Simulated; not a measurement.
# CdCrF6, r2SCAN: a self-consistent calculation at fixed positions

Program: an electronic-structure code (development build), plane waves with its own PAW datasets. The cell matches entry 1525283 of the Crystallography Open Database, at 1.017 times its volume per atom.

## Input

Lengths are in Å, energies in eV and positions fractional. Keys for the starting density, mixing and convergence are left out.

```yaml
crystal:
  lattice:
    - [2.58416, 4.475895, 0.0]
    - [-2.58416, 4.475895, 0.0]
    - [0.0, -2.98393, 4.717519]
  atoms:
    - { symbol: Cd, position: [0.5, 0.5, 0.5] }
    - { symbol: Cr, position: [0.0, 0.0, 0.0] }
    - { symbol: F, position: [0.22, 0.63, 0.775] }
    - { symbol: F, position: [0.925, 0.22, 0.775] }
    - { symbol: F, position: [0.63, 0.925, 0.775] }
    - { symbol: F, position: [0.78, 0.37, 0.225] }
    - { symbol: F, position: [0.075, 0.78, 0.225] }
    - { symbol: F, position: [0.37, 0.075, 0.225] }
kpoints:
  mp_grid: { grid: [4, 4, 4], shift: [0.0, 0.0, 0.5] }
magnetization:
  spin_polarized: true
  magnetic_field: -2.87
scf:
  occupations: { method: gaussian, width: 0.2852 }
hamiltonian:
  pseudopotentials: { kind: paw }
  xc: r2scan
basis:
  ecutwfc: 500
```

## Result

- Free energy: -16513.2114 eV per cell, -2064.1514 eV per atom (its zero depends on the PAW datasets)
- Energy extrapolated to zero smearing: -16513.1992 eV per cell
- Valence electrons: 76
- k-points at the start of the run: 32 (the crystal's symmetry wasn't imposed)
- Spin: collinear
- Total spin moment of the cell: about -2.0 μB

Electrons near each atom are the smooth valence density's integral over a sphere (radii in Å: Cd 1.40, Cr 1.40, F 0.96). The spheres may overlap, only waves up to 11 Å⁻¹ are summed, and the values aren't ionic charges. The spin moments are the program's own, from other spheres that don't overlap.

| Atom | Electrons | Spin moment, μB |
|---|---|---|
| Cd 1 | 18.51 | 0.00 |
| Cr 2 | 14.71 | -1.67 |
| F 3 | 6.73 | 0.00 |
| F 4 | 6.73 | 0.00 |
| F 5 | 6.73 | 0.00 |
| F 6 | 6.73 | 0.00 |
| F 7 | 6.73 | 0.00 |
| F 8 | 6.73 | 0.00 |

Long-wave Fourier components of the smooth valence density, as its integral over the cell times exp(-iG·r), in electrons:

| h k l | d, Å | Re | Im |
|---|---|---|---|
| 0 0 1 | 4.718 | 0.77 | 0.00 |
| 0 1 0 | 4.268 | -0.21 | 0.00 |
| 1 0 0 | 4.268 | -0.21 | 0.00 |
| 1 1 -1 | 4.268 | -0.21 | 0.00 |
| 0 1 -1 | 3.783 | 28.5 | 0.00 |
| 1 0 -1 | 3.783 | 28.5 | 0.00 |
| 1 1 0 | 3.783 | 28.5 | 0.00 |
| 0 1 1 | 2.776 | 19.9 | 0.00 |
| 1 0 1 | 2.776 | 19.9 | 0.00 |
| 1 1 -2 | 2.776 | 19.9 | 0.00 |
| 1 -1 0 | 2.584 | 6.28 | 0.00 |
| 1 2 -1 | 2.584 | 6.28 | 0.00 |
| 2 1 -1 | 2.584 | 6.28 | 0.00 |
| 0 1 -2 | 2.392 | -6.58 | 0.00 |

This state isn't known to be the ground state.
